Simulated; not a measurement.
# NaFeZr2F11, a composed functional: a self-consistent calculation at fixed positions

Program: an electronic-structure code (development build), plane waves with its own PAW datasets. The cell is strained, with displaced atoms. It was generated, and needn't be a real material.

## Input

Lengths are in Å, energies in eV and positions fractional. Keys for the starting density, mixing and convergence are left out.

```yaml
crystal:
  lattice:
    - [4.596653, 3.440374, -0.07192]
    - [4.582116, -3.420802, -0.137558]
    - [3.629409, -0.060413, -7.129299]
  atoms:
    - { symbol: Na, position: [0.994144, 0.017107, 0.999539] }
    - { symbol: Fe, position: [0.99759, 0.006627, 0.495888], spin: 4.0 }
    - { symbol: Zr, position: [0.51182, 0.503016, 0.759514] }
    - { symbol: Zr, position: [0.490136, 0.505246, 0.230934] }
    - { symbol: F, position: [0.510156, 0.499747, 0.497364] }
    - { symbol: F, position: [0.326649, 0.671722, 0.997923] }
    - { symbol: F, position: [0.676624, 0.349191, 0.989187] }
    - { symbol: F, position: [0.254093, 0.255977, 0.344361] }
    - { symbol: F, position: [0.744122, 0.748278, 0.659425] }
    - { symbol: F, position: [0.261356, 0.255699, 0.88481] }
    - { symbol: F, position: [0.730255, 0.731803, 0.115385] }
    - { symbol: F, position: [0.210495, 0.82169, 0.688637] }
    - { symbol: F, position: [0.203466, 0.789047, 0.29845] }
    - { symbol: F, position: [0.775599, 0.204982, 0.300136] }
    - { symbol: F, position: [0.816452, 0.21901, 0.687503] }
kpoints:
  mp_grid: { grid: [4, 4, 3], shift: [0.0, 0.5, 0.0] }
magnetization:
  spin_polarized: true
scf:
  occupations: { method: fermi_dirac }
hamiltonian:
  pseudopotentials: { kind: paw }
  xc: { exchange: r2scan, correlation: pbe }
basis:
  ecutwfc: 500
```

## Result

- Free energy: -23292.0653 eV per cell, -1552.8044 eV per atom (its zero depends on the PAW datasets)
- Energy extrapolated to zero smearing: -23292.0645 eV per cell
- Valence electrons: 126
- k-points at the start of the run: 24
- Spin: collinear
- Total spin moment of the cell: about 4.0 μB

Electrons near each atom are the smooth valence density's integral over a sphere (radii in Å: Na 1.40, Fe 1.40, Zr 1.40, F 0.96). The spheres may overlap, only waves up to 11 Å⁻¹ are summed, and the values aren't ionic charges. The spin moments are the program's own, from other spheres that don't overlap.

| Atom | Electrons | Spin moment, μB |
|---|---|---|
| Na 1 | 8.43 | 0.00 |
| Fe 2 | 15.07 | 3.50 |
| Zr 3 | 10.13 | 0.00 |
| Zr 4 | 10.40 | 0.00 |
| F 5 | 6.80 | 0.00 |
| F 6 | 6.79 | 0.00 |
| F 7 | 6.80 | 0.00 |
| F 8 | 6.82 | 0.02 |
| F 9 | 6.81 | 0.02 |
| F 10 | 6.78 | 0.00 |
| F 11 | 6.82 | 0.00 |
| F 12 | 6.76 | 0.04 |
| F 13 | 6.78 | 0.02 |
| F 14 | 6.78 | 0.03 |
| F 15 | 6.77 | 0.03 |

Long-wave Fourier components of the smooth valence density, as its integral over the cell times exp(-iG·r), in electrons:

| h k l | d, Å | Re | Im |
|---|---|---|---|
| 0 0 1 | 7.044 | -4.32 | -0.14 |
| 1 0 0 | 5.264 | -2.84 | 0.82 |
| 0 1 0 | 5.198 | -3.13 | -1.04 |
| 0 1 1 | 5.018 | -12.2 | 1.14 |
| 1 0 1 | 4.975 | -13.2 | 0.60 |
| 1 1 1 | 4.561 | -5.34 | -1.43 |
| 1 1 0 | 4.042 | 53.3 | -4.98 |
| 1 0 -1 | 3.724 | -6.04 | -1.02 |
| 0 1 -1 | 3.661 | -8.46 | 0.08 |
| 1 1 2 | 3.646 | 4.25 | -1.36 |
| 0 0 2 | 3.522 | 2.35 | -0.29 |
| 0 1 2 | 3.477 | 37.6 | -1.04 |
| 1 -1 0 | 3.430 | 35.5 | 0.39 |
| 1 0 2 | 3.430 | 37.1 | 0.68 |

This state isn't known to be the ground state.
